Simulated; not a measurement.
# Te4K2Se2S2, r2SCAN: a self-consistent calculation at fixed positions

Program: an electronic-structure code (development build), plane waves with its own PAW datasets. The cell is a known structure type with other elements put in, at an estimated volume. It was generated, and needn't be a real material.

## Input

Lengths are in Å, energies in eV and positions fractional. Keys for the starting density, mixing and convergence are left out.

```yaml
crystal:
  lattice:
    - [8.3362, 0.0, 0.0]
    - [0.0, 6.780796, 0.0]
    - [-1.698504, 0.0, 5.312513]
  atoms:
    - { symbol: Te, position: [0.6891, 0.0363, 0.3323] }
    - { symbol: Te, position: [0.3109, 0.5363, 0.6677] }
    - { symbol: Te, position: [0.3109, 0.9637, 0.6677] }
    - { symbol: Te, position: [0.6891, 0.4637, 0.3323] }
    - { symbol: K, position: [0.2894, 0.25, 0.1517] }
    - { symbol: K, position: [0.7106, 0.75, 0.8483] }
    - { symbol: Se, position: [0.8814, 0.25, 0.7818] }
    - { symbol: Se, position: [0.1186, 0.75, 0.2182] }
    - { symbol: S, position: [0.8278, 0.25, 0.4245] }
    - { symbol: S, position: [0.1722, 0.75, 0.5755] }
kpoints:
  mp_grid: { grid: [3, 3, 4], shift: [0.0, 0.5, 0.0] }
magnetization:
  spin_polarized: false
scf:
  occupations: { method: fermi_dirac }
  lower_state_search: "off"
hamiltonian:
  pseudopotentials: { kind: paw }
  xc: r2scan
basis:
  ecutwfc: 500
```

## Result

- Free energy: -43809.3142 eV per cell, -4380.9314 eV per atom (its zero depends on the PAW datasets)
- Energy extrapolated to zero smearing: -43809.2194 eV per cell
- Valence electrons: 126
- k-points at the start of the run: 14
- Spin: not polarised

Electrons near each atom are the smooth valence density's integral over a sphere (radii in Å: Te 1.40, K 1.40, Se 1.40, S 1.32). The spheres may overlap, only waves up to 11 Å⁻¹ are summed, and the values aren't ionic charges.

| Atom | Electrons |
|---|---|
| Te 1 | 14.97 |
| Te 2 | 14.97 |
| Te 3 | 14.97 |
| Te 4 | 14.97 |
| K 5 | 7.86 |
| K 6 | 7.86 |
| Se 7 | 15.54 |
| Se 8 | 15.54 |
| S 9 | 7.83 |
| S 10 | 7.83 |

Long-wave Fourier components of the smooth valence density, as its integral over the cell times exp(-iG·r), in electrons:

| h k l | d, Å | Re | Im |
|---|---|---|---|
| 1 0 0 | 7.940 | 1.30 | 0.00 |
| 0 0 1 | 5.312 | -20.2 | 0.00 |
| 1 0 -1 | 5.209 | -8.12 | 0.00 |
| 1 1 0 | 5.156 | 23.9 | 0.00 |
| 1 -1 0 | 5.156 | -23.9 | 0.00 |
| 0 1 1 | 4.182 | 2.22 | 0.00 |
| 0 1 -1 | 4.182 | -2.22 | 0.00 |
| 1 1 -1 | 4.131 | -37.5 | 0.00 |
| 1 -1 -1 | 4.131 | 37.5 | 0.00 |
| 2 0 0 | 3.970 | -46.1 | 0.00 |
| 1 0 1 | 3.900 | 20.8 | 0.00 |
| 2 0 -1 | 3.780 | 57.1 | 0.00 |
| 2 1 0 | 3.426 | 27.1 | 0.00 |
| 2 -1 0 | 3.426 | -27.1 | 0.00 |

This state isn't known to be the ground state.
